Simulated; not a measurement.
# Ge4, LDA: a self-consistent calculation at fixed positions

Program: an electronic-structure code (development build), plane waves with its own PAW datasets. The cell matches entry 7101739 of the Crystallography Open Database, at 0.970 times its volume per atom.

## Input

Lengths are in Å, energies in eV and positions fractional. Keys for the starting density, mixing and convergence are left out.

```yaml
crystal:
  lattice:
    - [0.0, 2.80047128, 2.80047128]
    - [2.80047128, 0.0, 2.80047128]
    - [2.80047128, 2.80047128, 0.0]
  atoms:
    - { symbol: Ge, position: [0.0, 0.0, 0.0] }
    - { symbol: Ge, position: [0.5, 0.0, 0.0] }
    - { symbol: Ge, position: [0.0, 0.0, 0.5] }
    - { symbol: Ge, position: [0.0, 0.5, 0.0] }
kpoints:
  mp_grid: { grid: [6, 6, 6], shift: [0.0, 0.0, 0.0] }
magnetization:
  spin_polarized: false
scf:
  occupations: { method: cold, width: 0.1748 }
hamiltonian:
  pseudopotentials: { kind: paw }
  xc: lda
basis:
  ecutwfc: 420
```

## Result

- Free energy: -16835.4665 eV per cell, -4208.8666 eV per atom (its zero depends on the PAW datasets)
- Energy extrapolated to zero smearing: -16835.4669 eV per cell
- Valence electrons: 56
- k-points at the start of the run: 16
- Spin: not polarised

Electrons near each atom are the smooth valence density's integral over a sphere (radii in Å: Ge 1.40). The spheres may overlap, only waves up to 11 Å⁻¹ are summed, and the values aren't ionic charges.

| Atom | Electrons |
|---|---|
| Ge 1 | 16.27 |
| Ge 2 | 16.27 |
| Ge 3 | 16.27 |
| Ge 4 | 16.27 |

Long-wave Fourier components of the smooth valence density, as its integral over the cell times exp(-iG·r), in electrons:

| h k l | d, Å | Re | Im |
|---|---|---|---|
| 0 1 0 | 3.234 | 20.4 | 0.00 |
| 1 0 0 | 3.234 | 20.4 | 0.00 |
| 0 0 1 | 3.234 | 20.4 | 0.00 |
| 1 1 1 | 3.234 | -20.4 | 0.00 |
| 1 -1 0 | 1.980 | 0.04 | 0.00 |
| 0 1 -1 | 1.980 | 0.04 | 0.00 |
| 1 0 -1 | 1.980 | 0.04 | 0.00 |
| 1 1 2 | 1.980 | -0.04 | 0.00 |
| 1 2 1 | 1.980 | -0.04 | 0.00 |
| 2 1 1 | 1.980 | -0.04 | 0.00 |
| 1 -1 1 | 1.689 | -12.5 | 0.00 |
| 1 -1 -1 | 1.689 | -12.5 | 0.00 |
| 0 1 2 | 1.689 | 12.5 | 0.00 |
| 0 2 1 | 1.689 | 12.5 | 0.00 |

This state isn't known to be the ground state.
